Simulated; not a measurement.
# F6Rb2Th, LDA with spin-orbit coupling: a self-consistent calculation at fixed positions

Program: an electronic-structure code (development build), plane waves with its own PAW datasets. The cell is strained, with displaced atoms. It was generated, and needn't be a real material.

## Input

Lengths are in Å, energies in eV and positions fractional. Keys for the starting density, mixing and convergence are left out.

```yaml
crystal:
  lattice:
    - [3.482294, 6.036369, 0.006096]
    - [-3.490046, 6.040845, 2.1e-05]
    - [0.003396, 0.001975, 3.878257]
  atoms:
    - { symbol: F, position: [0.269137, 0.753813, 0.43574] }
    - { symbol: F, position: [0.773659, 0.021126, 0.437231] }
    - { symbol: F, position: [0.008554, 0.203447, 0.501787] }
    - { symbol: Rb, position: [0.329137, 0.323312, 0.476246] }
    - { symbol: Rb, position: [0.683794, 0.656659, 0.464203] }
    - { symbol: F, position: [0.602809, 0.412206, 0.976788] }
    - { symbol: F, position: [0.358217, 0.026151, 0.980954] }
    - { symbol: F, position: [0.988237, 0.667116, 0.015311] }
    - { symbol: Th, position: [0.978535, 0.024687, 0.960096] }
kpoints:
  mp_grid: { grid: [3, 3, 5], shift: [0.5, 0.5, 0.0] }
magnetization:
  noncollinear: true
  spin_orbit: true
scf:
  occupations: { method: fermi_dirac }
hamiltonian:
  pseudopotentials: { kind: paw_fr }
  xc: lda
basis:
  ecutwfc: 420
```

## Result

- Free energy: -24061.0624 eV per cell, -2673.4514 eV per atom (its zero depends on the PAW datasets)
- Energy extrapolated to zero smearing: -24061.0624 eV per cell
- Valence electrons: 72
- k-points at the start of the run: 23
- Spin: spinor wavefunctions, with every site's spin moment under 0.01 μB

Electrons near each atom are the smooth valence density's integral over a sphere (radii in Å: F 0.96, Rb 1.40, Th 1.40). The spheres may overlap, only waves up to 11 Å⁻¹ are summed, and the values aren't ionic charges.

| Atom | Electrons |
|---|---|
| F 1 | 6.63 |
| F 2 | 6.69 |
| F 3 | 6.72 |
| Rb 4 | 7.47 |
| Rb 5 | 7.47 |
| F 6 | 6.62 |
| F 7 | 6.63 |
| F 8 | 6.64 |
| Th 9 | 8.31 |

Long-wave Fourier components of the smooth valence density, as its integral over the cell times exp(-iG·r), in electrons:

| h k l | d, Å | Re | Im |
|---|---|---|---|
| 0 1 0 | 6.042 | 7.42 | -1.02 |
| 1 1 0 | 6.039 | 8.46 | -0.92 |
| 1 0 0 | 6.035 | 5.89 | 0.19 |
| 0 0 1 | 3.878 | -4.39 | -4.31 |
| 1 2 0 | 3.488 | 0.05 | -3.01 |
| 1 -1 0 | 3.486 | 7.48 | -3.81 |
| 2 1 0 | 3.484 | 0.62 | 6.05 |
| 1 0 1 | 3.266 | 0.14 | 0.41 |
| 0 1 -1 | 3.265 | -3.80 | 1.65 |
| 1 1 1 | 3.265 | 2.09 | 1.46 |
| 0 1 1 | 3.262 | 3.20 | 1.57 |
| 1 1 -1 | 3.262 | -3.13 | 1.79 |
| 1 0 -1 | 3.260 | -0.28 | 0.03 |
| 0 2 0 | 3.021 | -0.34 | -7.60 |

This state isn't known to be the ground state.
